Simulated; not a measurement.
# K3Br4Cl16, PBE: a self-consistent calculation at fixed positions

Program: an electronic-structure code (development build), plane waves with its own PAW datasets. The cell is a crystal's, with a point defect. It was generated, and needn't be a real material.

## Input

Lengths are in Å, energies in eV and positions fractional. Keys for the starting density, mixing and convergence are left out.

```yaml
crystal:
  lattice:
    - [10.680555, -0.164122, 0.231427]
    - [-0.136889, 8.422788, 0.063582]
    - [5.201721, 0.006969, 9.529792]
  atoms:
    - { symbol: K, position: [0.488878, 0.067341, 0.621112] }
    - { symbol: K, position: [0.244123, 0.93689, 0.099551] }
    - { symbol: K, position: [0.726386, 0.902259, 0.134694] }
    - { symbol: Br, position: [0.343457, 0.721727, 0.782547] }
    - { symbol: Br, position: [0.84393, 0.733107, 0.775683] }
    - { symbol: Br, position: [0.091627, 0.28299, 0.274023] }
    - { symbol: Br, position: [0.592888, 0.252911, 0.308282] }
    - { symbol: Cl, position: [0.478867, 0.479586, 0.140879] }
    - { symbol: Cl, position: [0.967707, 0.475652, 0.138222] }
    - { symbol: Cl, position: [0.162537, 0.928981, 0.839722] }
    - { symbol: Cl, position: [0.650246, 0.93316, 0.847329] }
    - { symbol: Cl, position: [0.422879, 0.592959, 0.006051] }
    - { symbol: Cl, position: [0.896034, 0.590943, 0.017063] }
    - { symbol: Cl, position: [0.243382, 0.517948, 0.627082] }
    - { symbol: Cl, position: [0.714529, 0.552492, 0.621162] }
    - { symbol: Cl, position: [0.151817, 0.430475, 0.51855] }
    - { symbol: Cl, position: [0.64535, 0.41842, 0.518658] }
    - { symbol: Cl, position: [0.418988, 0.081599, 0.347457] }
    - { symbol: Cl, position: [0.921855, 0.070132, 0.347517] }
    - { symbol: Cl, position: [0.234988, 0.864249, 0.405223] }
    - { symbol: Cl, position: [0.728397, 0.88288, 0.395026] }
    - { symbol: Cl, position: [0.491657, 0.116589, 0.91187] }
    - { symbol: Cl, position: [0.981264, 0.110619, 0.926742] }
kpoints:
  mp_grid: { grid: [2, 2, 2], shift: [0.0, 0.0, 0.0] }
magnetization:
  spin_polarized: false
scf:
  occupations: { method: fermi_dirac }
  lower_state_search: "off"
hamiltonian:
  pseudopotentials: { kind: paw }
  xc: pbe
basis:
  ecutwfc: 420
```

## Result

- Free energy: -33027.9841 eV per cell, -1435.9993 eV per atom (its zero depends on the PAW datasets)
- Energy extrapolated to zero smearing: -33027.8109 eV per cell
- Valence electrons: 167
- k-points at the start of the run: 8
- Spin: not polarised

Electrons near each atom are the smooth valence density's integral over a sphere (radii in Å: K 1.40, Br 1.40, Cl 1.28). The spheres may overlap, only waves up to 11 Å⁻¹ are summed, and the values aren't ionic charges.

| Atom | Electrons |
|---|---|
| K 1 | 7.82 |
| K 2 | 7.82 |
| K 3 | 7.83 |
| Br 4 | 5.96 |
| Br 5 | 5.89 |
| Br 6 | 5.95 |
| Br 7 | 6.10 |
| Cl 8 | 6.13 |
| Cl 9 | 6.15 |
| Cl 10 | 6.09 |
| Cl 11 | 6.13 |
| Cl 12 | 6.14 |
| Cl 13 | 6.17 |
| Cl 14 | 6.21 |
| Cl 15 | 6.27 |
| Cl 16 | 6.21 |
| Cl 17 | 6.31 |
| Cl 18 | 6.19 |
| Cl 19 | 6.09 |
| Cl 20 | 6.06 |
| Cl 21 | 6.16 |
| Cl 22 | 6.21 |
| Cl 23 | 6.10 |

Long-wave Fourier components of the smooth valence density, as its integral over the cell times exp(-iG·r), in electrons:

| h k l | d, Å | Re | Im |
|---|---|---|---|
| 0 0 1 | 9.414 | 4.84 | -6.36 |
| 1 0 1 | 9.318 | 9.65 | -6.50 |
| 1 0 0 | 9.259 | -11.5 | 0.46 |
| 0 1 0 | 8.419 | 12.8 | 6.96 |
| 1 -1 0 | 6.344 | -4.78 | -2.56 |
| 0 1 1 | 6.330 | -9.79 | 9.16 |
| 1 -1 1 | 6.306 | 8.50 | -2.07 |
| 0 1 -1 | 6.222 | 23.2 | 17.2 |
| 1 1 1 | 6.189 | 1.70 | -8.54 |
| 1 1 0 | 6.120 | -8.75 | 2.07 |
| 1 0 2 | 5.428 | -1.65 | 3.65 |
| 1 0 -1 | 5.393 | 3.44 | 6.16 |
| 2 0 1 | 5.339 | 17.1 | 12.7 |
| 0 0 2 | 4.707 | 4.50 | 2.37 |

This state isn't known to be the ground state.
